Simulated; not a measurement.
# O6CrCs2, r2SCAN +U: a self-consistent calculation at fixed positions

Program: an electronic-structure code (development build), plane waves with its own PAW datasets. The cell is a known structure type with other elements put in, then strained and with its atoms displaced. It was generated, and needn't be a real material.

## Input

Lengths are in Å, energies in eV and positions fractional. Keys for the starting density, mixing and convergence are left out.

```yaml
crystal:
  lattice:
    - [-0.015478, 4.372221, 4.436666]
    - [4.330404, 0.006771, 4.414418]
    - [4.338638, 4.358206, -0.001463]
  atoms:
    - { symbol: O, position: [0.812986, 0.183296, 0.19574] }
    - { symbol: O, position: [0.185177, 0.806604, 0.192519] }
    - { symbol: O, position: [0.195236, 0.809118, 0.807361] }
    - { symbol: O, position: [0.809532, 0.193012, 0.805717] }
    - { symbol: O, position: [0.192645, 0.195488, 0.806343] }
    - { symbol: O, position: [0.813161, 0.812883, 0.190017] }
    - { symbol: Cr, position: [0.994872, 0.000789, 0.005519] }
    - { symbol: Cs, position: [0.246492, 0.2519, 0.255] }
    - { symbol: Cs, position: [0.750657, 0.751626, 0.743321] }
kpoints:
  mp_grid: { grid: [4, 4, 4], shift: [0.5, 0.0, 0.0] }
magnetization:
  spin_polarized: false
scf:
  occupations: { method: fermi_dirac }
  lower_state_search: "off"
hamiltonian:
  pseudopotentials: { kind: paw }
  xc: r2scan
  hubbard: { projectors: atomic, sites: [{ species: Cr, l: d, u_eff: 6.22 }] }
basis:
  ecutwfc: 500
```

## Result

- Free energy: -18148.8476 eV per cell, -2016.5386 eV per atom (its zero depends on the PAW datasets)
- Energy extrapolated to zero smearing: -18148.6380 eV per cell
- Valence electrons: 68
- k-points at the start of the run: 32
- Spin: not polarised

Electrons near each atom are the smooth valence density's integral over a sphere (radii in Å: O 0.95, Cr 1.40, Cs 1.40). The spheres may overlap, only waves up to 11 Å⁻¹ are summed, and the values aren't ionic charges.

| Atom | Electrons |
|---|---|
| O 1 | 5.65 |
| O 2 | 5.62 |
| O 3 | 5.56 |
| O 4 | 5.58 |
| O 5 | 5.53 |
| O 6 | 5.64 |
| Cr 7 | 18.74 |
| Cs 8 | 6.70 |
| Cs 9 | 6.70 |

Eigenvalues of the Hubbard occupation matrices (for one spin):

- Cr 7 3d: 0.59 0.60 0.60 0.68 0.69

Long-wave Fourier components of the smooth valence density, as its integral over the cell times exp(-iG·r), in electrons:

| h k l | d, Å | Re | Im |
|---|---|---|---|
| 1 0 0 | 5.073 | 23.8 | 0.27 |
| 0 0 1 | 5.052 | 22.5 | -0.35 |
| 1 1 1 | 5.049 | 24.0 | -0.17 |
| 0 1 0 | 5.039 | 23.4 | -0.08 |
| 1 1 0 | 4.426 | 14.1 | 0.83 |
| 1 0 1 | 4.362 | 14.1 | -0.79 |
| 0 1 1 | 4.342 | 14.1 | -0.57 |
| 2 1 1 | 3.114 | 11.9 | 0.06 |
| 1 0 -1 | 3.108 | 11.4 | 1.08 |
| 0 1 -1 | 3.099 | 11.2 | 0.77 |
| 1 2 1 | 3.091 | 11.7 | 0.37 |
| 1 -1 0 | 3.080 | 11.5 | 0.79 |
| 1 1 2 | 3.075 | 11.3 | -0.59 |
| 2 1 0 | 2.669 | 7.12 | 1.02 |

This state isn't known to be the ground state.
